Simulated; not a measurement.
# Mo3S8Ga, BLYP: a self-consistent calculation at fixed positions

Program: an electronic-structure code (development build), plane waves with its own PAW datasets. The cell is a crystal's, with a point defect. It was generated, and needn't be a real material.

## Input

Lengths are in Å, energies in eV and positions fractional. Keys for the starting density, mixing and convergence are left out.

```yaml
crystal:
  lattice:
    - [0.133096, 5.022901, 4.827567]
    - [5.024997, 0.125964, 4.8347]
    - [4.949557, 4.954594, 0.201404]
  atoms:
    - { symbol: Mo, position: [0.405618, 0.389089, 0.39455] }
    - { symbol: Mo, position: [0.805458, 0.379801, 0.410552] }
    - { symbol: Mo, position: [0.375097, 0.806268, 0.414696] }
    - { symbol: S, position: [0.623648, 0.640831, 0.656462] }
    - { symbol: S, position: [0.085144, 0.628962, 0.638353] }
    - { symbol: S, position: [0.641163, 0.620622, 0.103085] }
    - { symbol: S, position: [0.651494, 0.087456, 0.622748] }
    - { symbol: S, position: [0.133454, 0.110569, 0.151115] }
    - { symbol: S, position: [0.576805, 0.130764, 0.157614] }
    - { symbol: S, position: [0.139523, 0.132421, 0.61042] }
    - { symbol: S, position: [0.113228, 0.604795, 0.141567] }
    - { symbol: Ga, position: [0.010678, 0.993654, 0.997542] }
kpoints:
  mp_grid: { grid: [3, 3, 4], shift: [0.0, 0.5, 0.0] }
magnetization:
  spin_polarized: false
scf:
  occupations: { method: fermi_dirac, width: 0.0434 }
  lower_state_search: "off"
hamiltonian:
  pseudopotentials: { kind: paw }
  xc: blyp
basis:
  ecutwfc: 420
```

## Result

- Free energy: -25958.1279 eV per cell, -2163.1773 eV per atom (its zero depends on the PAW datasets)
- Energy extrapolated to zero smearing: -25958.1004 eV per cell
- Valence electrons: 103
- k-points at the start of the run: 19
- Spin: not polarised

Electrons near each atom are the smooth valence density's integral over a sphere (radii in Å: Mo 1.40, S 1.32, Ga 1.40). The spheres may overlap, only waves up to 11 Å⁻¹ are summed, and the values aren't ionic charges.

| Atom | Electrons |
|---|---|
| Mo 1 | 12.84 |
| Mo 2 | 12.79 |
| Mo 3 | 12.72 |
| S 4 | 5.18 |
| S 5 | 5.41 |
| S 6 | 5.60 |
| S 7 | 5.51 |
| S 8 | 5.39 |
| S 9 | 5.37 |
| S 10 | 5.57 |
| S 11 | 5.42 |
| Ga 12 | 12.54 |

Long-wave Fourier components of the smooth valence density, as its integral over the cell times exp(-iG·r), in electrons:

| h k l | d, Å | Re | Im |
|---|---|---|---|
| 1 1 1 | 5.787 | -2.34 | 1.08 |
| 0 1 0 | 5.590 | -1.27 | -3.25 |
| 1 0 0 | 5.578 | -1.90 | -4.15 |
| 0 0 1 | 5.470 | -17.6 | -19.2 |
| 1 0 1 | 4.923 | 15.6 | 9.72 |
| 0 1 1 | 4.917 | 12.8 | 11.1 |
| 1 1 0 | 4.724 | 18.2 | -9.67 |
| 1 1 2 | 3.497 | 20.1 | 5.34 |
| 1 2 1 | 3.482 | 3.96 | 0.80 |
| 2 1 1 | 3.478 | 4.55 | -0.53 |
| 1 -1 0 | 3.461 | 3.11 | -3.46 |
| 0 1 -1 | 3.343 | 19.6 | -2.11 |
| 1 0 -1 | 3.336 | 19.9 | -4.86 |
| 2 1 2 | 3.012 | 14.2 | 2.78 |

This state isn't known to be the ground state.
